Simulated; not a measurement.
# BaTiO3, a composed functional: a self-consistent calculation at fixed positions

Program: an electronic-structure code (development build), plane waves with its own PAW datasets. The cell matches entry 9016084 of the Crystallography Open Database, at 0.989 times its volume per atom.

## Input

Lengths are in Å, energies in eV and positions fractional. Keys for the starting density, mixing and convergence are left out.

```yaml
crystal:
  lattice:
    - [-3.96938302, 0.0, 0.0]
    - [0.0, -2.82657014, 2.83528782]
    - [0.0, 2.82657014, 2.83528782]
  atoms:
    - { symbol: Ba, position: [0.0, 0.0, 0.0] }
    - { symbol: Ti, position: [0.5, 0.5079, 0.5079], spin: 1.0 }
    - { symbol: O, position: [0.0, 0.4921, 0.4921] }
    - { symbol: O, position: [0.5, 0.99371, 0.50251] }
    - { symbol: O, position: [0.5, 0.50251, 0.99371] }
kpoints:
  mp_grid: { grid: [3, 3, 3], shift: [0, 0, 0] }
magnetization:
  spin_polarized: true
scf:
  occupations: { method: fermi_dirac }
hamiltonian:
  pseudopotentials: { kind: paw }
  xc: { preset: r2scan0, exx: 0.396 }
basis:
  ecutwfc: 500
```

## Result

The hybrid ran on the mesh above. Its free energy and density were then corrected to a 5×5×5 mesh, by adding the change that an r2SCAN run showed between the two meshes.

- Free energy: -10180.1869 eV per cell, -2036.0374 eV per atom (its zero depends on the PAW datasets)
- Valence electrons: 40
- k-points at the start of the run: 8
- Spin: collinear, with every site's spin moment under 0.01 μB

Electrons near each atom are the smooth valence density's integral over a sphere (radii in Å: Ba 1.40, Ti 1.40, O 0.95). The spheres may overlap, only waves up to 11 Å⁻¹ are summed, and the values aren't ionic charges.

| Atom | Electrons |
|---|---|
| Ba 1 | 7.42 |
| Ti 2 | 11.57 |
| O 3 | 5.80 |
| O 4 | 5.79 |
| O 5 | 5.79 |

Long-wave Fourier components of the smooth valence density, as its integral over the cell times exp(-iG·r), in electrons:

| h k l | d, Å | Re | Im |
|---|---|---|---|
| 0 0 1 | 4.003 | -8.43 | 0.46 |
| 0 1 0 | 4.003 | -8.43 | 0.46 |
| 1 0 0 | 3.969 | -8.44 | 0.00 |
| 0 1 1 | 2.835 | 5.29 | -0.46 |
| 0 1 -1 | 2.827 | 5.33 | 0.00 |
| 1 0 1 | 2.819 | 5.29 | -0.81 |
| 1 0 -1 | 2.819 | 5.29 | 0.81 |
| 1 1 0 | 2.819 | 5.29 | -0.81 |
| 1 -1 0 | 2.819 | 5.29 | 0.81 |
| 1 1 1 | 2.307 | 7.26 | 1.11 |
| 1 -1 -1 | 2.307 | 7.26 | -1.11 |
| 1 1 -1 | 2.303 | 7.21 | 0.00 |
| 1 -1 1 | 2.303 | 7.21 | 0.00 |
| 0 0 2 | 2.002 | 14.8 | 0.00 |

This state isn't known to be the ground state. A hybrid can settle in a wrong state on a partly filled d or f shell, so these values are doubtful.
